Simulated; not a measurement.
# Si2LuPt2, HSE06: a self-consistent calculation at fixed positions

Program: an electronic-structure code (development build), plane waves with its own PAW datasets. The cell is strained, with displaced atoms. It was generated, and needn't be a real material.

## Input

Lengths are in Å, energies in eV and positions fractional. Keys for the starting density, mixing and convergence are left out.

```yaml
crystal:
  lattice:
    - [0.061479, 3.985371, -0.024317]
    - [4.118084, 0.061479, 0.00679]
    - [2.081542, 2.052933, -4.865364]
  atoms:
    - { symbol: Si, position: [0.371035, 0.357789, 0.236362] }
    - { symbol: Si, position: [0.689731, 0.61118, 0.762379] }
    - { symbol: Lu, position: [0.047159, 0.013134, 0.040915] }
    - { symbol: Pt, position: [0.774934, 0.205227, 0.464535] }
    - { symbol: Pt, position: [0.251954, 0.770525, 0.458466] }
kpoints:
  mp_grid: { grid: [3, 3, 2], shift: [0, 0, 0] }
magnetization:
  spin_polarized: false
scf:
  occupations: { method: fermi_dirac }
hamiltonian:
  pseudopotentials: { kind: paw }
  xc: hse06
basis:
  ecutwfc: 420
```

## Result

The hybrid ran on the mesh above. Its free energy and density were then corrected to a 5×5×4 mesh, by adding the change that a PBE run showed between the two meshes.

- Free energy: -41058.2467 eV per cell, -8211.6493 eV per atom (its zero depends on the PAW datasets)
- Valence electrons: 69
- k-points at the start of the run: 10
- Spin: not polarised

Electrons near each atom are the smooth valence density's integral over a sphere (radii in Å: Si 1.40, Lu 1.40, Pt 1.40). The spheres may overlap, only waves up to 11 Å⁻¹ are summed, and the values aren't ionic charges.

| Atom | Electrons |
|---|---|
| Si 1 | 4.57 |
| Si 2 | 4.01 |
| Lu 3 | 23.03 |
| Pt 4 | 17.59 |
| Pt 5 | 17.65 |

Long-wave Fourier components of the smooth valence density, as its integral over the cell times exp(-iG·r), in electrons:

| h k l | d, Å | Re | Im |
|---|---|---|---|
| 0 0 1 | 4.856 | -7.63 | -12.5 |
| 0 1 0 | 3.795 | 22.1 | -1.47 |
| 0 1 1 | 3.785 | 10.8 | -8.29 |
| 1 0 1 | 3.702 | 10.9 | -9.88 |
| 1 0 0 | 3.670 | 18.3 | -5.40 |
| 1 1 1 | 2.907 | -5.05 | -15.1 |
| 1 -1 0 | 2.820 | -1.69 | -0.86 |
| 0 1 -1 | 2.549 | 11.9 | 3.45 |
| 0 1 2 | 2.540 | 15.9 | -6.97 |
| 1 0 2 | 2.528 | 12.8 | -10.4 |
| 1 1 2 | 2.502 | 25.7 | -3.71 |
| 1 0 -1 | 2.498 | 15.0 | -0.44 |
| 1 1 0 | 2.487 | 31.4 | -5.70 |
| 1 -1 1 | 2.451 | 30.2 | -5.53 |

This state isn't known to be the ground state.
